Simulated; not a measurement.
# Rb2Nb2O6, a composed functional: a self-consistent calculation at fixed positions

Program: an electronic-structure code (development build), plane waves with its own PAW datasets. The cell is strained, with displaced atoms. It was generated, and needn't be a real material.

## Input

Lengths are in Å, energies in eV and positions fractional. Keys for the starting density, mixing and convergence are left out.

```yaml
crystal:
  lattice:
    - [-4.038737, -2.969179, -2.971467]
    - [-0.004715, -2.969341, 2.97805]
    - [-4.109581, 3.01131, 3.026133]
  atoms:
    - { symbol: Rb, position: [0.48618, 0.015019, 0.511178] }
    - { symbol: Rb, position: [0.987942, 0.029393, 0.012859] }
    - { symbol: Nb, position: [0.49227, 0.507973, 0.996444] }
    - { symbol: Nb, position: [0.999086, 0.507193, 0.501682] }
    - { symbol: O, position: [0.229019, 0.548973, 0.773958] }
    - { symbol: O, position: [0.726623, 0.543222, 0.277604] }
    - { symbol: O, position: [0.47767, 0.045856, 0.016998] }
    - { symbol: O, position: [0.981796, 0.065939, 0.517029] }
    - { symbol: O, position: [0.216875, 0.541716, 0.277449] }
    - { symbol: O, position: [0.718371, 0.546904, 0.786842] }
kpoints:
  mp_grid: { grid: [3, 4, 3], shift: [0.0, 0.5, 0.5] }
magnetization:
  spin_polarized: false
scf:
  occupations: { method: fermi_dirac }
  lower_state_search: "off"
hamiltonian:
  pseudopotentials: { kind: paw }
  xc:
    exchange: { pbe: { weight: 1.0, kappa: 0.563, mu: 0.2573 } }
    correlation: pbe
basis:
  ecutwfc: 420
```

## Result

- Free energy: -19123.1291 eV per cell, -1912.3129 eV per atom (its zero depends on the PAW datasets)
- Energy extrapolated to zero smearing: -19123.1291 eV per cell
- Valence electrons: 80
- k-points at the start of the run: 18
- Spin: not polarised

Electrons near each atom are the smooth valence density's integral over a sphere (radii in Å: Rb 1.40, Nb 1.40, O 0.95). The spheres may overlap, only waves up to 11 Å⁻¹ are summed, and the values aren't ionic charges.

| Atom | Electrons |
|---|---|
| Rb 1 | 7.53 |
| Rb 2 | 7.53 |
| Nb 3 | 11.75 |
| Nb 4 | 11.83 |
| O 5 | 5.71 |
| O 6 | 5.67 |
| O 7 | 5.67 |
| O 8 | 5.71 |
| O 9 | 5.69 |
| O 10 | 5.70 |

Long-wave Fourier components of the smooth valence density, as the integral over the cell of the density times exp(-iG·r), in electrons:

| h k l | d, Å | Re | Im |
|---|---|---|---|
| 0 0 1 | 5.921 | 0.20 | 0.19 |
| 1 0 0 | 5.823 | -0.01 | -0.66 |
| 1 0 -1 | 4.234 | -16.6 | 0.14 |
| 0 1 0 | 4.205 | -16.2 | 1.40 |
| 1 0 1 | 4.074 | -16.0 | -0.98 |
| 0 1 1 | 3.434 | -0.26 | 0.12 |
| 0 1 -1 | 3.423 | 0.32 | 0.46 |
| 1 -1 0 | 3.410 | -0.35 | 1.18 |
| 1 1 0 | 3.409 | -0.17 | -0.97 |
| 1 -1 -1 | 2.988 | 14.2 | -2.48 |
| 1 1 -1 | 2.980 | 12.5 | -0.21 |
| 0 0 2 | 2.961 | 13.2 | 3.53 |
| 1 1 1 | 2.929 | 12.5 | 2.04 |
| 1 -1 1 | 2.923 | 12.4 | -0.99 |

This state isn't known to be the ground state.
